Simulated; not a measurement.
# K2Sb2Mn2, HSE06: a self-consistent calculation at fixed positions

Program: an electronic-structure code (development build), plane waves with its own PAW datasets. The cell is strained, with displaced atoms. It was generated, and needn't be a real material.

## Input

Lengths are in Å, energies in eV and positions fractional. Keys for the starting density, mixing and convergence are left out.

```yaml
crystal:
  lattice:
    - [4.799582, -0.01208, 0.073802]
    - [-0.01208, 4.518033, -0.03408]
    - [0.129476, -0.05979, 8.227374]
  atoms:
    - { symbol: K, position: [0.013067, 0.484936, 0.671441] }
    - { symbol: K, position: [0.517516, 0.990104, 0.337648] }
    - { symbol: Sb, position: [0.96953, 0.462998, 0.198091] }
    - { symbol: Sb, position: [0.500144, 0.991091, 0.793359] }
    - { symbol: Mn, position: [0.003603, 0.998587, 0.994261], spin: 4.5 }
    - { symbol: Mn, position: [0.506638, 0.499595, 0.998162], spin: -4.5 }
kpoints:
  mp_grid: { grid: [2, 2, 1], shift: [0, 0, 0] }
magnetization:
  spin_polarized: true
scf:
  occupations: { method: gaussian, width: 0.0131 }
hamiltonian:
  pseudopotentials: { kind: paw }
  xc: hse06
basis:
  ecutwfc: 420
```

## Result

The hybrid ran on the mesh above. Its free energy and density were then corrected to a 4×4×3 mesh, by adding the change that a PBE run showed between the two meshes.

- Free energy: -23853.9349 eV per cell, -3975.6558 eV per atom (its zero depends on the PAW datasets)
- Valence electrons: 78
- k-points at the start of the run: 4
- Spin: collinear
- Total spin moment of the cell: about 0.0 μB

Electrons near each atom are the smooth valence density's integral over a sphere (radii in Å: K 1.40, Sb 1.40, Mn 1.40). The spheres may overlap, only waves up to 11 Å⁻¹ are summed, and the values aren't ionic charges. The spin moments are the program's own, from other spheres that don't overlap.

| Atom | Electrons | Spin moment, μB |
|---|---|---|
| K 1 | 7.86 | 0.00 |
| K 2 | 7.86 | 0.00 |
| Sb 3 | 13.27 | 0.00 |
| Sb 4 | 13.26 | 0.00 |
| Mn 5 | 13.88 | 4.36 |
| Mn 6 | 13.86 | -4.43 |

Long-wave Fourier components of the smooth valence density, as its integral over the cell times exp(-iG·r), in electrons:

| h k l | d, Å | Re | Im |
|---|---|---|---|
| 0 0 1 | 8.224 | 28.3 | 1.12 |
| 1 0 0 | 4.798 | -0.20 | 2.76 |
| 0 1 0 | 4.518 | 0.31 | -2.18 |
| 1 0 1 | 4.201 | 3.93 | -9.31 |
| 0 0 2 | 4.112 | -0.97 | 0.51 |
| 1 0 -1 | 4.089 | -2.24 | 10.7 |
| 0 1 -1 | 3.984 | 1.35 | -10.7 |
| 0 1 1 | 3.935 | -2.92 | 9.63 |
| 1 -1 0 | 3.297 | -8.34 | 2.01 |
| 1 1 0 | 3.281 | -7.58 | -4.89 |
| 1 0 2 | 3.171 | 0.38 | -20.2 |
| 1 -1 1 | 3.095 | 20.5 | -1.21 |
| 1 0 -2 | 3.075 | -0.06 | 17.3 |
| 0 1 -2 | 3.063 | 1.99 | -18.0 |

This state isn't known to be the ground state.
